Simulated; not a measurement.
# Rh2Zn2, PBEsol with spin-orbit coupling: a self-consistent calculation at fixed positions

Program: an electronic-structure code (development build), plane waves with its own PAW datasets. The cell is a known structure type with other elements put in, at an estimated volume. It was generated, and needn't be a real material.

## Input

Lengths are in Å, energies in eV and positions fractional. Keys for the starting density, mixing and convergence are left out.

```yaml
crystal:
  lattice:
    - [3.489196, 0.0, 0.0]
    - [-1.744598, 3.021734, 0.0]
    - [0.0, 0.0, 4.826408]
  atoms:
    - { symbol: Rh, position: [0.0, 0.0, 0.0], spin: 1, spin_axis: [0.0, 0.0, 1.0] }
    - { symbol: Rh, position: [0.0, 0.0, 0.5], spin: 1, spin_axis: [0.0, 0.0, 1.0] }
    - { symbol: Zn, position: [0.33333, 0.66667, 0.25] }
    - { symbol: Zn, position: [0.66666, 0.33333, 0.75] }
kpoints:
  mp_grid: { grid: [6, 6, 4], shift: [0.0, 0.0, 0.0] }
magnetization:
  noncollinear: true
  spin_orbit: true
scf:
  occupations: { method: fermi_dirac }
hamiltonian:
  pseudopotentials: { kind: paw_fr }
  xc: pbesol
basis:
  ecutwfc: 420
```

## Result

- Free energy: -19240.1506 eV per cell, -4810.0376 eV per atom (its zero depends on the PAW datasets)
- Energy extrapolated to zero smearing: -19240.0851 eV per cell
- Valence electrons: 58
- k-points at the start of the run: 21
- Spin: spinor wavefunctions, with every site's spin moment under 0.01 μB

Electrons near each atom are the smooth valence density's integral over a sphere (radii in Å: Rh 1.40, Zn 1.40). The spheres may overlap, only waves up to 11 Å⁻¹ are summed, and the values aren't ionic charges.

| Atom | Electrons |
|---|---|
| Rh 1 | 16.97 |
| Rh 2 | 16.97 |
| Zn 3 | 12.25 |
| Zn 4 | 12.25 |

Long-wave Fourier components of the smooth valence density, as its integral over the cell times exp(-iG·r), in electrons:

| h k l | d, Å | Re | Im |
|---|---|---|---|
| 0 1 0 | 3.022 | 13.1 | 0.00 |
| 1 0 0 | 3.022 | 13.1 | 0.00 |
| 1 -1 0 | 3.022 | 13.1 | 0.00 |
| 0 1 1 | 2.561 | 13.2 | 0.00 |
| 0 1 -1 | 2.561 | -13.2 | 0.00 |
| 1 0 1 | 2.561 | -13.2 | 0.00 |
| 1 0 -1 | 2.561 | 13.2 | 0.00 |
| 1 -1 1 | 2.561 | 13.2 | 0.00 |
| 1 -1 -1 | 2.561 | -13.2 | 0.00 |
| 0 0 2 | 2.413 | 2.56 | 0.00 |
| 0 1 2 | 1.886 | 18.1 | 0.00 |
| 0 1 -2 | 1.886 | 18.1 | 0.00 |
| 1 0 2 | 1.886 | 18.1 | 0.00 |
| 1 0 -2 | 1.886 | 18.1 | 0.00 |

This state isn't known to be the ground state.
